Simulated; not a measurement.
# MgCl2Br2H4, r2SCAN: a self-consistent calculation at fixed positions

Program: an electronic-structure code (development build), plane waves with its own PAW datasets. The cell is a known structure type with other elements put in, then strained and with its atoms displaced. It was generated, and needn't be a real material.

## Input

Lengths are in Å, energies in eV and positions fractional. Keys for the starting density, mixing and convergence are left out.

```yaml
crystal:
  lattice:
    - [4.128718, 4.601416, 0.023372]
    - [4.101617, -4.577937, 0.05817]
    - [0.56385, 0.016373, -3.910435]
  atoms:
    - { symbol: Mg, position: [0.006676, 0.016327, 0.014403] }
    - { symbol: Cl, position: [0.243997, 0.236872, 0.464158] }
    - { symbol: Cl, position: [0.771354, 0.740265, 0.563693] }
    - { symbol: Br, position: [0.227752, 0.767071, 0.014943] }
    - { symbol: Br, position: [0.76238, 0.234613, 0.981718] }
    - { symbol: H, position: [0.409747, 0.825536, 0.965588] }
    - { symbol: H, position: [0.188537, 0.594083, 0.02092] }
    - { symbol: H, position: [0.594175, 0.202184, 0.018867] }
    - { symbol: H, position: [0.79279, 0.398227, 0.001352] }
kpoints:
  mp_grid: { grid: [3, 3, 5], shift: [0.0, 0.0, 0.0] }
magnetization:
  spin_polarized: false
scf:
  occupations: { method: tetrahedron }
  lower_state_search: "off"
hamiltonian:
  pseudopotentials: { kind: paw }
  xc: r2scan
basis:
  ecutwfc: 500
```

## Result

- Free energy: -9720.6574 eV per cell, -1080.0730 eV per atom (its zero depends on the PAW datasets)
- Valence electrons: 42
- k-points at the start of the run: 23
- Spin: not polarised

Electrons near each atom are the smooth valence density's integral over a sphere (radii in Å: Mg 1.40, Cl 1.28, Br 1.40, H 0.66). The spheres may overlap, only waves up to 11 Å⁻¹ are summed, and the values aren't ionic charges.

| Atom | Electrons |
|---|---|
| Mg 1 | 9.49 |
| Cl 2 | 6.21 |
| Cl 3 | 6.19 |
| Br 4 | 7.13 |
| Br 5 | 7.29 |
| H 6 | 1.05 |
| H 7 | 1.14 |
| H 8 | 1.22 |
| H 9 | 1.24 |

Long-wave Fourier components of the smooth valence density, as its integral over the cell times exp(-iG·r), in electrons:

| h k l | d, Å | Re | Im |
|---|---|---|---|
| 1 0 0 | 6.112 | 10.2 | -0.28 |
| 0 1 0 | 6.083 | 9.31 | -1.01 |
| 1 -1 0 | 4.590 | 7.18 | -1.15 |
| 1 1 0 | 4.079 | 6.80 | -1.18 |
| 0 0 1 | 3.916 | 9.71 | 0.15 |
| 1 0 1 | 3.466 | 3.65 | -0.53 |
| 0 1 1 | 3.443 | 5.43 | -1.43 |
| 0 1 -1 | 3.160 | 9.07 | -0.04 |
| 1 0 -1 | 3.151 | 9.56 | 0.64 |
| 2 0 0 | 3.056 | -6.21 | -0.47 |
| 0 2 0 | 3.042 | -6.41 | -2.19 |
| 1 1 1 | 3.033 | 19.9 | -1.90 |
| 1 -1 1 | 2.990 | -6.92 | 0.85 |
| 1 -1 -1 | 2.968 | -6.91 | 1.10 |

This state isn't known to be the ground state.
